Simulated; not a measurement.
# YSi2Pt2, a composed functional: a self-consistent calculation at fixed positions

Program: an electronic-structure code (development build), plane waves with its own PAW datasets. The cell is strained, with displaced atoms. It was generated, and needn't be a real material.

## Input

Lengths are in Å, energies in eV and positions fractional. Keys for the starting density, mixing and convergence are left out.

```yaml
crystal:
  lattice:
    - [-0.112759, 3.995516, 0.029669]
    - [4.2212, -0.112759, 0.113265]
    - [1.920643, 1.906389, -4.805382]
  atoms:
    - { symbol: "Y", position: [0.010699, 0.021533, 0.977266] }
    - { symbol: Si, position: [0.382681, 0.372102, 0.258458] }
    - { symbol: Si, position: [0.607391, 0.599985, 0.742223] }
    - { symbol: Pt, position: [0.744796, 0.242706, 0.502763] }
    - { symbol: Pt, position: [0.248509, 0.760848, 0.498581] }
kpoints:
  mp_grid: { grid: [3, 3, 3], shift: [0, 0, 0] }
magnetization:
  spin_polarized: false
scf:
  occupations: { method: fermi_dirac }
hamiltonian:
  pseudopotentials: { kind: paw }
  xc:
    exchange: hjs_pbesol
    correlation: pbesol
    exx: { coeff: 0.32, omega: 0.279 }
basis:
  ecutwfc: 420
```

## Result

The hybrid ran on the mesh above. Its free energy and density were then corrected to a 5×5×4 mesh, by adding the change that a PBEsol run showed between the two meshes.

- Free energy: -29942.3089 eV per cell, -5988.4618 eV per atom (its zero depends on the PAW datasets)
- Valence electrons: 55
- k-points at the start of the run: 14
- Spin: not polarised

Electrons near each atom are the smooth valence density's integral over a sphere (radii in Å: Y 1.40, Si 1.40, Pt 1.40). The spheres may overlap, only waves up to 11 Å⁻¹ are summed, and the values aren't ionic charges.

| Atom | Electrons |
|---|---|
| Y 1 | 8.85 |
| Si 2 | 4.05 |
| Si 3 | 4.12 |
| Pt 4 | 17.53 |
| Pt 5 | 17.49 |

Long-wave Fourier components of the smooth valence density, as its integral over the cell times exp(-iG·r), in electrons:

| h k l | d, Å | Re | Im |
|---|---|---|---|
| 0 0 1 | 4.871 | -21.8 | 1.27 |
| 0 1 0 | 3.945 | 5.38 | -1.21 |
| 0 1 1 | 3.791 | 3.24 | -0.13 |
| 1 0 0 | 3.715 | 3.49 | -0.53 |
| 1 0 1 | 3.671 | 4.29 | 0.42 |
| 1 -1 0 | 2.981 | -14.4 | -0.49 |
| 1 1 1 | 2.820 | -14.1 | -0.17 |
| 0 1 -1 | 2.643 | 3.91 | -1.13 |
| 1 -1 1 | 2.573 | 22.5 | 1.43 |
| 1 0 -1 | 2.540 | 5.29 | -0.84 |
| 1 -1 -1 | 2.513 | 22.0 | 0.36 |
| 0 1 2 | 2.506 | 5.44 | 0.68 |
| 1 0 2 | 2.498 | 5.04 | 0.92 |
| 1 1 0 | 2.493 | 21.9 | -0.63 |

This state isn't known to be the ground state.
